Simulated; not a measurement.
# C3S2H6F2, r2SCAN: a self-consistent calculation at fixed positions

Program: an electronic-structure code (development build), plane waves with its own PAW datasets. The system is an isolated atom, molecule or cluster in a periodic box.

## Input

Lengths are in Å, energies in eV and positions fractional. Keys for the starting density, mixing and convergence are left out.

```yaml
crystal:
  lattice:
    - [14.473527, 0.0, 0.0]
    - [0.0, 14.946082, 0.0]
    - [0.0, 0.0, 16.324878]
  atoms:
    - { symbol: C, position: [0.54248207, 0.429009746, 0.402025564] }
    - { symbol: S, position: [0.610926598, 0.47247267, 0.493774203] }
    - { symbol: C, position: [0.521310624, 0.547002146, 0.535699276] }
    - { symbol: C, position: [0.515065669, 0.544208298, 0.61930169] }
    - { symbol: S, position: [0.455635616, 0.453280797, 0.655050141] }
    - { symbol: H, position: [0.502754533, 0.484863461, 0.377973379] }
    - { symbol: H, position: [0.500425212, 0.376771949, 0.416299866] }
    - { symbol: F, position: [0.606077939, 0.40077933, 0.344949859] }
    - { symbol: H, position: [0.447231074, 0.529729097, 0.508906386] }
    - { symbol: F, position: [0.5431313, 0.623228051, 0.507321814] }
    - { symbol: H, position: [0.478202199, 0.608468077, 0.639270732] }
    - { symbol: H, position: [0.590268062, 0.53667145, 0.64794793] }
    - { symbol: H, position: [0.389073402, 0.446957017, 0.592661378] }
kpoints:
  mp_grid: { grid: [1, 1, 1], shift: [0.0, 0.0, 0.0] }
magnetization:
  spin_polarized: false
scf:
  occupations: { method: fermi_dirac }
  lower_state_search: "off"
hamiltonian:
  pseudopotentials: { kind: paw }
  xc: r2scan
basis:
  ecutwfc: 500
```

## Result

- Free energy: -4279.3111 eV per cell, -329.1778 eV per atom (its zero depends on the PAW datasets)
- Energy extrapolated to zero smearing: -4279.3111 eV per cell
- Valence electrons: 44
- k-points at the start of the run: 1
- Spin: not polarised

Electrons near each atom are the smooth valence density's integral over a sphere (radii in Å: C 1.06, S 1.32, H 0.66, F 0.96). The spheres may overlap, only waves up to 11 Å⁻¹ are summed, and the values aren't ionic charges.

| Atom | Electrons |
|---|---|
| C 1 | 4.73 |
| S 2 | 5.58 |
| C 3 | 5.37 |
| C 4 | 4.78 |
| S 5 | 5.76 |
| H 6 | 0.90 |
| H 7 | 0.99 |
| F 8 | 6.84 |
| H 9 | 0.80 |
| F 10 | 6.99 |
| H 11 | 0.82 |
| H 12 | 0.76 |
| H 13 | 0.71 |

Long-wave Fourier components of the smooth valence density, as the integral over the cell of the density times exp(-iG·r), in electrons:

| h k l | d, Å | Re | Im |
|---|---|---|---|
| 0 0 1 | 16.325 | -34.3 | 1.39 |
| 0 1 0 | 14.946 | -38.1 | -1.49 |
| 1 0 0 | 14.473 | -39.0 | 9.81 |
| 0 1 1 | 11.024 | 24.7 | -3.00 |
| 0 1 -1 | 11.024 | 34.6 | 1.09 |
| 1 0 1 | 10.830 | 35.8 | -10.3 |
| 1 0 -1 | 10.830 | 25.3 | -5.95 |
| 1 1 0 | 10.397 | 35.1 | -7.82 |
| 1 -1 0 | 10.397 | 32.2 | -8.56 |
| 1 1 1 | 8.770 | -27.0 | 8.10 |
| 1 1 -1 | 8.770 | -26.6 | 8.82 |
| 1 -1 1 | 8.770 | -34.3 | 10.8 |
| 1 -1 -1 | 8.770 | -17.2 | -0.28 |
| 0 0 2 | 8.162 | 13.7 | -1.72 |

This state isn't known to be the ground state.
